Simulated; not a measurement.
# F3Mn2, r2SCAN: a self-consistent calculation at fixed positions

Program: an electronic-structure code (development build), plane waves with its own PAW datasets. The cell is a crystal's, with a point defect. It was generated, and needn't be a real material.

## Input

Lengths are in Å, energies in eV and positions fractional. Keys for the starting density, mixing and convergence are left out.

```yaml
crystal:
  lattice:
    - [5.169607, 0.069387, -0.018832]
    - [0.069387, 4.859177, -0.001147]
    - [-0.012828, -0.000781, 3.17913]
  atoms:
    - { symbol: F, position: [0.300194, 0.297683, 0.998597] }
    - { symbol: F, position: [0.738493, 0.733944, 0.961154] }
    - { symbol: F, position: [0.782011, 0.190005, 0.570069] }
    - { symbol: Mn, position: [0.995039, 0.965924, 0.962546] }
    - { symbol: Mn, position: [0.479218, 0.539523, 0.478842] }
kpoints:
  mp_grid: { grid: [4, 4, 6], shift: [0.5, 0.0, 0.5] }
magnetization:
  spin_polarized: false
scf:
  occupations: { method: cold, width: 0.2125 }
  lower_state_search: "off"
hamiltonian:
  pseudopotentials: { kind: paw }
  xc: r2scan
basis:
  ecutwfc: 500
```

## Result

- Free energy: -10231.0667 eV per cell, -2046.2133 eV per atom (its zero depends on the PAW datasets)
- Energy extrapolated to zero smearing: -10231.0671 eV per cell
- Valence electrons: 51
- k-points at the start of the run: 48
- Spin: not polarised

Electrons near each atom are the smooth valence density's integral over a sphere (radii in Å: F 0.96, Mn 1.40). The spheres may overlap, only waves up to 11 Å⁻¹ are summed, and the values aren't ionic charges.

| Atom | Electrons |
|---|---|
| F 1 | 6.68 |
| F 2 | 6.76 |
| F 3 | 6.69 |
| Mn 4 | 14.51 |
| Mn 5 | 13.79 |

Long-wave Fourier components of the smooth valence density, as its integral over the cell times exp(-iG·r), in electrons:

| h k l | d, Å | Re | Im |
|---|---|---|---|
| 1 0 0 | 5.168 | -1.07 | 5.28 |
| 0 1 0 | 4.858 | -0.04 | 0.04 |
| 1 1 0 | 3.590 | 17.4 | 4.89 |
| 1 -1 0 | 3.492 | 27.9 | 5.02 |
| 0 0 1 | 3.179 | 5.68 | 4.93 |
| 1 0 -1 | 2.717 | 19.6 | -6.81 |
| 1 0 1 | 2.699 | 12.4 | 0.96 |
| 0 1 -1 | 2.660 | 13.9 | -0.11 |
| 0 1 1 | 2.660 | 15.2 | 8.02 |
| 2 0 0 | 2.584 | 4.86 | 7.23 |
| 0 2 0 | 2.429 | 4.09 | -2.04 |
| 1 1 -1 | 2.386 | -12.1 | 2.66 |
| 1 1 1 | 2.373 | -13.7 | 6.02 |
| 1 -1 -1 | 2.357 | 13.1 | -7.62 |

This state isn't known to be the ground state.
